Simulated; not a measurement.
# Y2Hg6, r2SCAN: a self-consistent calculation at fixed positions

Program: an electronic-structure code (development build), plane waves with its own PAW datasets. The cell is a slab in vacuum. It was generated, and needn't be a real material.

## Input

Lengths are in Å, energies in eV and positions fractional. Keys for the starting density, mixing and convergence are left out.

```yaml
crystal:
  lattice:
    - [6.298165, 0.0, 0.0]
    - [3.095151, -7.474052, 0.0]
    - [0.0, 0.0, 19.52567036]
  atoms:
    - { symbol: "Y", position: [0.213761, 0.581033, 0.52801484] }
    - { symbol: "Y", position: [0.491041, 0.017111, 0.56467564] }
    - { symbol: Hg, position: [0.810189, 0.901729, 0.43532436] }
    - { symbol: Hg, position: [0.601589, 0.294529, 0.45967023] }
    - { symbol: Hg, position: [0.720685, 0.617493, 0.52626785] }
    - { symbol: Hg, position: [0.113168, 0.299964, 0.46618065] }
    - { symbol: Hg, position: [0.292638, 0.907826, 0.43627275] }
    - { symbol: Hg, position: [0.992066, 0.01375, 0.56093474] }
kpoints:
  mp_grid: { grid: [3, 3, 1], shift: [0.5, 0.5, 0.0] }
magnetization:
  spin_polarized: false
scf:
  occupations: { method: fermi_dirac, width: 0.0218 }
  lower_state_search: "off"
hamiltonian:
  pseudopotentials: { kind: paw }
  xc: r2scan
efield:
  axis: 3
  dipole_correction: true
  amplitude: 0.263
basis:
  ecutwfc: 500
```

## Result

- Free energy: -90684.2053 eV per cell, -11335.5257 eV per atom (its zero depends on the PAW datasets)
- Energy extrapolated to zero smearing: -90684.2012 eV per cell
- Valence electrons: 142
- k-points at the start of the run: 5
- Spin: not polarised

Electrons near each atom are the smooth valence density's integral over a sphere (radii in Å: Y 1.40, Hg 1.40). The spheres may overlap, only waves up to 11 Å⁻¹ are summed, and the values aren't ionic charges.

| Atom | Electrons |
|---|---|
| Y 1 | 8.73 |
| Y 2 | 8.73 |
| Hg 3 | 18.58 |
| Hg 4 | 18.59 |
| Hg 5 | 18.62 |
| Hg 6 | 18.63 |
| Hg 7 | 18.58 |
| Hg 8 | 18.62 |

Long-wave Fourier components of the smooth valence density, as its integral over the cell times exp(-iG·r), in electrons:

| h k l | d, Å | Re | Im |
|---|---|---|---|
| 0 0 1 | 19.526 | -133 | -8.04 |
| 0 0 2 | 9.763 | 108 | 14.7 |
| 0 1 0 | 7.474 | 25.3 | -0.12 |
| 0 1 1 | 6.980 | -23.0 | -1.73 |
| 0 1 -1 | 6.980 | -19.4 | 3.49 |
| 0 0 3 | 6.509 | -74.2 | -18.7 |
| 0 1 2 | 5.935 | 14.5 | 1.91 |
| 0 1 -2 | 5.935 | 5.74 | -7.68 |
| 1 0 0 | 5.819 | 8.79 | 7.76 |
| 1 1 0 | 5.789 | 2.34 | -5.12 |
| 1 0 1 | 5.577 | -9.65 | -4.41 |
| 1 0 -1 | 5.577 | -6.54 | -10.6 |
| 1 1 1 | 5.550 | 0.52 | 6.63 |
| 1 1 -1 | 5.550 | -3.74 | 3.77 |

This state isn't known to be the ground state.
